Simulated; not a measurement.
# RuOsO2, r2SCANh: a self-consistent calculation at fixed positions

Program: an electronic-structure code (development build), plane waves with its own PAW datasets. The cell is a known structure type with other elements put in, then strained and with its atoms displaced. It was generated, and needn't be a real material.

## Input

Lengths are in Å, energies in eV and positions fractional. Keys for the starting density, mixing and convergence are left out.

```yaml
crystal:
  lattice:
    - [1.415442, 2.459766, -0.011252]
    - [-1.411017, 2.457211, -0.03487]
    - [0.041543, -1.687489, 5.225472]
  atoms:
    - { symbol: Ru, position: [0.561478, 0.457097, 0.47962] }
    - { symbol: Os, position: [0.945798, 0.061481, 0.00264] }
    - { symbol: O, position: [0.141737, 0.226016, 0.701229] }
    - { symbol: O, position: [0.767551, 0.769691, 0.321833] }
kpoints:
  mp_grid: { grid: [5, 5, 2], shift: [0, 0, 0] }
magnetization:
  spin_polarized: false
scf:
  occupations: { method: fermi_dirac }
hamiltonian:
  pseudopotentials: { kind: paw }
  xc: r2scanh
basis:
  ecutwfc: 500
```

## Result

The hybrid ran on the mesh above. Its free energy and density were then corrected to a 7×7×4 mesh, by adding the change that an r2SCAN run showed between the two meshes.

- Free energy: -18411.3067 eV per cell, -4602.8267 eV per atom (its zero depends on the PAW datasets)
- Valence electrons: 44
- k-points at the start of the run: 26
- Spin: not polarised

Electrons near each atom are the smooth valence density's integral over a sphere (radii in Å: Ru 1.40, Os 1.40, O 0.95). The spheres may overlap, only waves up to 11 Å⁻¹ are summed, and the values aren't ionic charges.

| Atom | Electrons |
|---|---|
| Ru 1 | 17.51 |
| Os 2 | 14.98 |
| O 3 | 6.02 |
| O 4 | 6.18 |

Long-wave Fourier components of the smooth valence density, as its integral over the cell times exp(-iG·r), in electrons:

| h k l | d, Å | Re | Im |
|---|---|---|---|
| 0 0 1 | 5.209 | -4.06 | -1.63 |
| 0 0 2 | 2.604 | 10.3 | 2.75 |
| 1 1 -1 | 2.435 | -1.56 | 1.25 |
| 1 0 0 | 2.425 | 2.16 | 6.02 |
| 0 1 0 | 2.410 | 0.00 | -4.70 |
| 0 1 -1 | 2.352 | 6.70 | -2.02 |
| 1 0 -1 | 2.336 | 5.87 | -3.88 |
| 1 1 0 | 2.332 | 8.08 | -3.05 |
| 1 1 -2 | 2.098 | 17.3 | 0.27 |
| 1 0 1 | 2.082 | 15.5 | 1.10 |
| 0 1 1 | 2.053 | 16.1 | -0.11 |
| 0 1 -2 | 1.950 | 2.28 | -1.22 |
| 1 0 -2 | 1.925 | 2.18 | 5.98 |
| 1 1 1 | 1.915 | 3.70 | 0.70 |

This state isn't known to be the ground state.
